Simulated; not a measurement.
# NiSi3P4, a composed functional +U: a self-consistent calculation at fixed positions

Program: an electronic-structure code (development build), plane waves with its own PAW datasets. The cell matches entry 1535789 of the Crystallography Open Database, at 0.979 times its volume per atom.

## Input

Lengths are in Å, energies in eV and positions fractional. Keys for the starting density, mixing and convergence are left out.

```yaml
crystal:
  lattice:
    - [0.0, 5.124094, 0.0]
    - [5.124094, 0.0, 0.0]
    - [2.562047, 2.562047, -5.139189]
  atoms:
    - { symbol: Ni, position: [0.0, 0.0, 0.0] }
    - { symbol: Si, position: [0.5, 0.5, 0.0] }
    - { symbol: P, position: [0.6386, 0.1242, 0.2372] }
    - { symbol: P, position: [0.8758, 0.8758, 0.7628] }
    - { symbol: P, position: [0.1242, 0.6386, 0.2372] }
    - { symbol: P, position: [0.3614, 0.3614, 0.7628] }
    - { symbol: Si, position: [0.25, 0.75, 0.5] }
    - { symbol: Si, position: [0.75, 0.25, 0.5] }
kpoints:
  mp_grid: { grid: [4, 4, 4], shift: [0.0, 0.0, 0.5] }
magnetization:
  spin_polarized: false
scf:
  occupations: { method: fermi_dirac, width: 0.1467 }
  lower_state_search: "off"
hamiltonian:
  pseudopotentials: { kind: paw }
  xc: { exchange: r2scan, correlation: pbe }
  hubbard: { projectors: atomic, sites: [{ species: Ni, l: d, u_eff: 5.34 }] }
basis:
  ecutwfc: 500
```

## Result

- Free energy: -10799.8115 eV per cell, -1349.9764 eV per atom (its zero depends on the PAW datasets)
- Energy extrapolated to zero smearing: -10799.8024 eV per cell
- Valence electrons: 50
- k-points at the start of the run: 11
- Spin: not polarised

Electrons near each atom are the smooth valence density's integral over a sphere (radii in Å: Ni 1.38, Si 1.40, P 1.39). The spheres may overlap, only waves up to 11 Å⁻¹ are summed, and the values aren't ionic charges.

| Atom | Electrons |
|---|---|
| Ni 1 | 18.52 |
| Si 2 | 3.85 |
| P 3 | 5.08 |
| P 4 | 5.08 |
| P 5 | 5.08 |
| P 6 | 5.08 |
| Si 7 | 3.71 |
| Si 8 | 3.71 |

Eigenvalues of the Hubbard occupation matrices (for one spin):

- Ni 1 3d: 0.92 0.93 0.93 0.94 0.94

Long-wave Fourier components of the smooth valence density, as its integral over the cell times exp(-iG·r), in electrons:

| h k l | d, Å | Re | Im |
|---|---|---|---|
| 0 0 1 | 5.139 | 15.0 | 0.00 |
| 0 1 0 | 4.586 | 14.1 | 0.00 |
| 0 1 1 | 4.586 | 14.1 | 0.00 |
| 1 0 0 | 4.586 | 14.1 | 0.00 |
| 1 0 1 | 4.586 | 14.1 | 0.00 |
| 1 1 1 | 3.623 | 13.4 | 0.00 |
| 1 -1 0 | 3.623 | 13.4 | 0.00 |
| 1 1 0 | 2.961 | 16.7 | 7.01 |
| 1 1 2 | 2.961 | 16.7 | -7.01 |
| 1 -1 1 | 2.961 | 16.7 | 7.01 |
| 1 -1 -1 | 2.961 | 16.7 | -7.01 |
| 0 1 2 | 2.848 | 12.4 | 0.00 |
| 0 1 -1 | 2.848 | 12.4 | 0.00 |
| 1 0 2 | 2.848 | 12.4 | 0.00 |

This state isn't known to be the ground state.
